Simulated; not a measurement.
# Rh3Hf, PBE0: a self-consistent calculation at fixed positions

Program: an electronic-structure code (development build), plane waves with its own PAW datasets. The cell is strained, with displaced atoms. It was generated, and needn't be a real material.

## Input

Lengths are in Å, energies in eV and positions fractional. Keys for the starting density, mixing and convergence are left out.

```yaml
crystal:
  lattice:
    - [3.854492, -0.039325, -0.028355]
    - [-0.039325, 3.941662, 0.037988]
    - [-0.028355, 0.037988, 3.870939]
  atoms:
    - { symbol: Rh, position: [0.968422, 0.494658, 0.520077] }
    - { symbol: Rh, position: [0.504356, 0.952503, 0.531162] }
    - { symbol: Rh, position: [0.569546, 0.465326, 0.999045] }
    - { symbol: Hf, position: [0.984923, 0.99337, 0.989235] }
kpoints:
  mp_grid: { grid: [3, 3, 3], shift: [0, 0, 0] }
magnetization:
  spin_polarized: false
scf:
  occupations: { method: fermi_dirac, width: 0.1383 }
hamiltonian:
  pseudopotentials: { kind: paw }
  xc: pbe0
basis:
  ecutwfc: 420
```

## Result

The hybrid ran on the mesh above. Its free energy and density were then corrected to a 5×5×5 mesh, by adding the change that a PBE run showed between the two meshes.

- Free energy: -34934.0735 eV per cell, -8733.5184 eV per atom (its zero depends on the PAW datasets)
- Valence electrons: 77
- k-points at the start of the run: 14
- Spin: not polarised

Electrons near each atom are the smooth valence density's integral over a sphere (radii in Å: Rh 1.40, Hf 1.40). The spheres may overlap, only waves up to 11 Å⁻¹ are summed, and the values aren't ionic charges.

| Atom | Electrons |
|---|---|
| Rh 1 | 16.67 |
| Rh 2 | 16.60 |
| Rh 3 | 16.71 |
| Hf 4 | 24.33 |

Long-wave Fourier components of the smooth valence density, as its integral over the cell times exp(-iG·r), in electrons:

| h k l | d, Å | Re | Im |
|---|---|---|---|
| 0 1 0 | 3.941 | 7.02 | 1.40 |
| 0 0 1 | 3.870 | 7.52 | 5.55 |
| 1 0 0 | 3.854 | 8.08 | 10.2 |
| 0 1 1 | 2.788 | 6.64 | -2.36 |
| 1 -1 0 | 2.783 | 5.03 | -3.65 |
| 1 0 -1 | 2.751 | 7.76 | 3.24 |
| 0 1 -1 | 2.735 | 7.66 | -5.65 |
| 1 1 0 | 2.728 | 6.61 | -4.81 |
| 1 0 1 | 2.711 | 6.86 | 3.90 |
| 1 -1 -1 | 2.286 | 35.9 | -3.86 |
| 1 -1 1 | 2.234 | 34.2 | -6.66 |
| 1 1 1 | 2.233 | 36.5 | 2.49 |
| 1 1 -1 | 2.227 | 35.3 | 5.40 |
| 0 2 0 | 1.970 | 29.5 | 7.83 |

This state isn't known to be the ground state.
